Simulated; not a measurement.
# Pd2F6YRb, a composed functional: a self-consistent calculation at fixed positions

Program: an electronic-structure code (development build), plane waves with its own PAW datasets. The cell is disordered. It was generated, and needn't be a real material.

## Input

Lengths are in Å, energies in eV and positions fractional. Keys for the starting density, mixing and convergence are left out.

```yaml
crystal:
  lattice:
    - [6.672968, -1.010026, 0.292296]
    - [-0.522864, 5.889926, 0.109385]
    - [0.744305, 0.532779, 4.571069]
  atoms:
    - { symbol: Pd, position: [0.982373, 0.479693, 0.712012] }
    - { symbol: Pd, position: [0.264334, 0.337954, 0.037598] }
    - { symbol: F, position: [0.899337, 0.339217, 0.214202] }
    - { symbol: F, position: [0.659248, 0.55614, 0.809836] }
    - { symbol: F, position: [0.26998, 0.652462, 0.289134] }
    - { symbol: F, position: [0.239762, 0.301171, 0.542097] }
    - { symbol: F, position: [0.522237, 0.640099, 0.121233] }
    - { symbol: F, position: [0.981661, 0.039713, 0.628452] }
    - { symbol: "Y", position: [0.907482, 0.819881, 0.180981] }
    - { symbol: Rb, position: [0.45512, 0.952183, 0.657119] }
kpoints:
  mp_grid: { grid: [3, 3, 4], shift: [0.5, 0.0, 0.0] }
magnetization:
  spin_polarized: false
scf:
  occupations: { method: fermi_dirac, width: 0.0622 }
  lower_state_search: "off"
hamiltonian:
  pseudopotentials: { kind: paw }
  xc: { exchange: r2scan, correlation: pbe }
basis:
  ecutwfc: 500
```

## Result

- Free energy: -25961.8343 eV per cell, -2596.1834 eV per atom (its zero depends on the PAW datasets)
- Energy extrapolated to zero smearing: -25961.7989 eV per cell
- Valence electrons: 98
- k-points at the start of the run: 19
- Spin: not polarised

Electrons near each atom are the smooth valence density's integral over a sphere (radii in Å: Pd 1.40, F 0.96, Y 1.40, Rb 1.40). The spheres may overlap, only waves up to 11 Å⁻¹ are summed, and the values aren't ionic charges.

| Atom | Electrons |
|---|---|
| Pd 1 | 16.96 |
| Pd 2 | 16.94 |
| F 3 | 6.67 |
| F 4 | 6.67 |
| F 5 | 6.68 |
| F 6 | 6.70 |
| F 7 | 6.70 |
| F 8 | 6.69 |
| Y 9 | 8.40 |
| Rb 10 | 7.47 |

Long-wave Fourier components of the smooth valence density, as its integral over the cell times exp(-iG·r), in electrons:

| h k l | d, Å | Re | Im |
|---|---|---|---|
| 1 0 0 | 6.407 | 16.4 | -13.7 |
| 0 1 0 | 5.666 | -27.2 | -6.67 |
| 1 -1 0 | 4.938 | 9.70 | 14.9 |
| 0 0 1 | 4.518 | 6.55 | 4.93 |
| 1 0 1 | 4.143 | -13.8 | 4.52 |
| 0 1 1 | 3.864 | -5.98 | -2.80 |
| 1 1 0 | 3.779 | -18.8 | -5.36 |
| 1 -1 1 | 3.369 | 22.3 | -5.45 |
| 1 0 -1 | 3.362 | -2.33 | -6.69 |
| 1 1 1 | 3.319 | 8.30 | -12.4 |
| 1 -1 -1 | 3.298 | 6.09 | 8.60 |
| 0 1 -1 | 3.274 | -17.3 | 1.00 |
| 2 0 0 | 3.203 | 5.16 | 13.0 |
| 2 -1 0 | 3.169 | 4.11 | -8.96 |

This state isn't known to be the ground state.
